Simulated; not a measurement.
# Ba2Na2O6B2, r2SCAN: a self-consistent calculation at fixed positions

Program: an electronic-structure code (development build), plane waves with its own PAW datasets. The cell is a slab in vacuum. It was generated, and needn't be a real material.

## Input

Lengths are in Å, energies in eV and positions fractional. Keys for the starting density, mixing and convergence are left out.

```yaml
crystal:
  lattice:
    - [5.432881, 0.0, 0.0]
    - [-0.834918, 6.045052, 0.0]
    - [0.0, 0.0, 14.85526]
  atoms:
    - { symbol: Ba, position: [0.964544, 0.706738, 0.185266] }
    - { symbol: Ba, position: [0.470138, 0.249543, 0.073207] }
    - { symbol: Na, position: [0.448997, 0.940792, 0.30194] }
    - { symbol: Na, position: [0.451297, 0.432278, 0.29117] }
    - { symbol: O, position: [0.133811, 0.114964, 0.228846] }
    - { symbol: O, position: [0.258834, 0.815585, 0.039182] }
    - { symbol: O, position: [0.946731, 0.27406, 0.092256] }
    - { symbol: O, position: [0.654626, 0.686916, 0.030512] }
    - { symbol: O, position: [0.430245, 0.669641, 0.163838] }
    - { symbol: O, position: [0.734715, 0.226902, 0.235564] }
    - { symbol: B, position: [0.957503, 0.215705, 0.186556] }
    - { symbol: B, position: [0.441754, 0.716527, 0.072504] }
kpoints:
  mp_grid: { grid: [4, 3, 1], shift: [0.5, 0.0, 0.0] }
magnetization:
  spin_polarized: false
scf:
  occupations: { method: fermi_dirac }
  lower_state_search: "off"
hamiltonian:
  pseudopotentials: { kind: paw }
  xc: r2scan
basis:
  ecutwfc: 500
```

## Result

- Free energy: -18641.4234 eV per cell, -1553.4520 eV per atom (its zero depends on the PAW datasets)
- Energy extrapolated to zero smearing: -18641.3669 eV per cell
- Valence electrons: 80
- k-points at the start of the run: 6
- Spin: not polarised

Electrons near each atom are the smooth valence density's integral over a sphere (radii in Å: Ba 1.40, Na 1.40, O 0.95, B 1.15). The spheres may overlap, only waves up to 11 Å⁻¹ are summed, and the values aren't ionic charges.

| Atom | Electrons |
|---|---|
| Ba 1 | 7.38 |
| Ba 2 | 7.36 |
| Na 3 | 8.24 |
| Na 4 | 8.30 |
| O 5 | 5.87 |
| O 6 | 5.85 |
| O 7 | 5.77 |
| O 8 | 5.81 |
| O 9 | 5.87 |
| O 10 | 5.82 |
| B 11 | 5.02 |
| B 12 | 5.73 |

Long-wave Fourier components of the smooth valence density, as its integral over the cell times exp(-iG·r), in electrons:

| h k l | d, Å | Re | Im |
|---|---|---|---|
| 0 0 1 | 14.855 | 32.3 | -56.4 |
| 0 0 2 | 7.428 | -15.9 | -25.2 |
| 0 1 0 | 6.045 | -0.11 | -0.20 |
| 0 1 1 | 5.599 | -7.52 | 3.82 |
| 0 1 -1 | 5.599 | 1.63 | 5.75 |
| 1 0 0 | 5.382 | -14.7 | -4.80 |
| 1 0 1 | 5.060 | -4.68 | 8.90 |
| 1 0 -1 | 5.060 | 2.67 | -9.37 |
| 0 0 3 | 4.952 | 4.17 | 2.79 |
| 0 1 2 | 4.689 | -1.92 | 13.0 |
| 0 1 -2 | 4.689 | -3.97 | 5.37 |
| 1 0 2 | 4.358 | 1.87 | -5.67 |
| 1 0 -2 | 4.358 | -0.03 | 8.44 |
| 1 -1 0 | 4.324 | -1.63 | 0.80 |

This state isn't known to be the ground state.
